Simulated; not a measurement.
# Cd2Cl2O2H2, PBE: a self-consistent calculation at fixed positions

Program: an electronic-structure code (development build), plane waves with its own PAW datasets. The cell is strained, with displaced atoms. It was generated, and needn't be a real material.

## Input

Lengths are in Å, energies in eV and positions fractional. Keys for the starting density, mixing and convergence are left out.

```yaml
crystal:
  lattice:
    - [1.831848, 3.23028, 0.020619]
    - [-1.826693, 3.227303, -0.012607]
    - [0.093233, 0.012981, 10.240355]
  atoms:
    - { symbol: Cd, position: [0.337483, 0.332613, 0.993096] }
    - { symbol: Cd, position: [0.660048, 0.655047, 0.506293] }
    - { symbol: Cl, position: [0.3391, 0.357625, 0.340553] }
    - { symbol: Cl, position: [0.655755, 0.673583, 0.836982] }
    - { symbol: O, position: [0.007758, 0.001941, 0.100457] }
    - { symbol: O, position: [0.002385, 0.999183, 0.600565] }
    - { symbol: H, position: [0.996888, 0.999093, 0.997325] }
    - { symbol: H, position: [0.005709, 0.005451, 0.506711] }
kpoints:
  mp_grid: { grid: [6, 6, 2], shift: [0.0, 0.5, 0.5] }
magnetization:
  spin_polarized: false
scf:
  occupations: { method: fermi_dirac }
  lower_state_search: "off"
hamiltonian:
  pseudopotentials: { kind: paw }
  xc: pbe
basis:
  ecutwfc: 420
```

## Result

- Free energy: -19835.3881 eV per cell, -2479.4235 eV per atom (its zero depends on the PAW datasets)
- Energy extrapolated to zero smearing: -19835.3881 eV per cell
- Valence electrons: 68
- k-points at the start of the run: 36
- Spin: not polarised

Electrons near each atom are the smooth valence density's integral over a sphere (radii in Å: Cd 1.40, Cl 1.28, O 0.95, H 0.66). The spheres may overlap, only waves up to 11 Å⁻¹ are summed, and the values aren't ionic charges.

| Atom | Electrons |
|---|---|
| Cd 1 | 18.65 |
| Cd 2 | 18.66 |
| Cl 3 | 6.18 |
| Cl 4 | 6.21 |
| O 5 | 5.65 |
| O 6 | 5.77 |
| H 7 | 0.92 |
| H 8 | 1.13 |

Long-wave Fourier components of the smooth valence density, as its integral over the cell times exp(-iG·r), in electrons:

| h k l | d, Å | Re | Im |
|---|---|---|---|
| 0 0 1 | 10.239 | -0.13 | 1.70 |
| 0 0 2 | 5.120 | 33.8 | -0.46 |
| 0 0 3 | 3.413 | -0.02 | 3.43 |
| 1 1 0 | 3.229 | -4.98 | -0.68 |
| 1 0 0 | 3.185 | -8.49 | -0.48 |
| 0 1 0 | 3.181 | -8.46 | -0.20 |
| 1 1 1 | 3.082 | 4.00 | 19.9 |
| 1 1 -1 | 3.077 | -6.83 | 21.7 |
| 1 0 1 | 3.056 | -4.96 | -20.6 |
| 0 1 -1 | 3.050 | 6.24 | -19.8 |
| 1 0 -1 | 3.027 | 5.17 | -19.2 |
| 0 1 1 | 3.025 | -3.71 | -19.8 |
| 1 1 2 | 2.734 | -8.82 | -11.0 |
| 1 1 -2 | 2.728 | -4.02 | 9.74 |

This state isn't known to be the ground state.
